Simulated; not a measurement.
# RuNaS2, PBE: a self-consistent calculation at fixed positions

Program: an electronic-structure code (development build), plane waves with its own PAW datasets. The cell is a known structure type with other elements put in, at an estimated volume. It was generated, and needn't be a real material.

## Input

Lengths are in Å, energies in eV and positions fractional. Keys for the starting density, mixing and convergence are left out.

```yaml
crystal:
  lattice:
    - [1.83749402, 3.18262832, 0.0]
    - [-1.83749402, 3.18262832, 0.0]
    - [0.0, -2.12175154, 6.40682799]
  atoms:
    - { symbol: Ru, position: [0.0, 0.0, 0.0] }
    - { symbol: Na, position: [0.5, 0.5, 0.5] }
    - { symbol: S, position: [0.26, 0.26, 0.78] }
    - { symbol: S, position: [0.74, 0.74, 0.22] }
kpoints:
  mp_grid: { grid: [6, 6, 3], shift: [0.5, 0.5, 0.5] }
magnetization:
  spin_polarized: false
scf:
  occupations: { method: fermi_dirac, width: 0.0528 }
  lower_state_search: "off"
hamiltonian:
  pseudopotentials: { kind: paw }
  xc: pbe
basis:
  ecutwfc: 420
```

## Result

- Free energy: -9171.0497 eV per cell, -2292.7624 eV per atom (its zero depends on the PAW datasets)
- Energy extrapolated to zero smearing: -9171.0166 eV per cell
- Valence electrons: 37
- k-points at the start of the run: 33
- Spin: not polarised

Electrons near each atom are the smooth valence density's integral over a sphere (radii in Å: Ru 1.40, Na 1.40, S 1.32). The spheres may overlap, only waves up to 11 Å⁻¹ are summed, and the values aren't ionic charges.

| Atom | Electrons |
|---|---|
| Ru 1 | 14.86 |
| Na 2 | 8.34 |
| S 3 | 5.31 |
| S 4 | 5.31 |

Long-wave Fourier components of the smooth valence density, as its integral over the cell times exp(-iG·r), in electrons:

| h k l | d, Å | Re | Im |
|---|---|---|---|
| 0 0 1 | 6.407 | 7.84 | 0.00 |
| 0 0 2 | 3.203 | 11.5 | 0.00 |
| 0 1 0 | 3.140 | 2.89 | 0.00 |
| 1 0 0 | 3.140 | 2.89 | 0.00 |
| 1 1 -1 | 3.140 | 2.89 | 0.00 |
| 0 1 -1 | 3.021 | 11.1 | 0.00 |
| 1 1 0 | 3.021 | 11.1 | 0.00 |
| 1 0 -1 | 3.021 | 11.1 | 0.00 |
| 0 1 1 | 2.653 | 18.7 | 0.00 |
| 1 1 -2 | 2.653 | 18.7 | 0.00 |
| 1 0 1 | 2.653 | 18.7 | 0.00 |
| 0 1 -2 | 2.451 | 0.71 | 0.00 |
| 1 0 -2 | 2.451 | 0.71 | 0.00 |
| 1 1 1 | 2.451 | 0.71 | 0.00 |

This state isn't known to be the ground state.
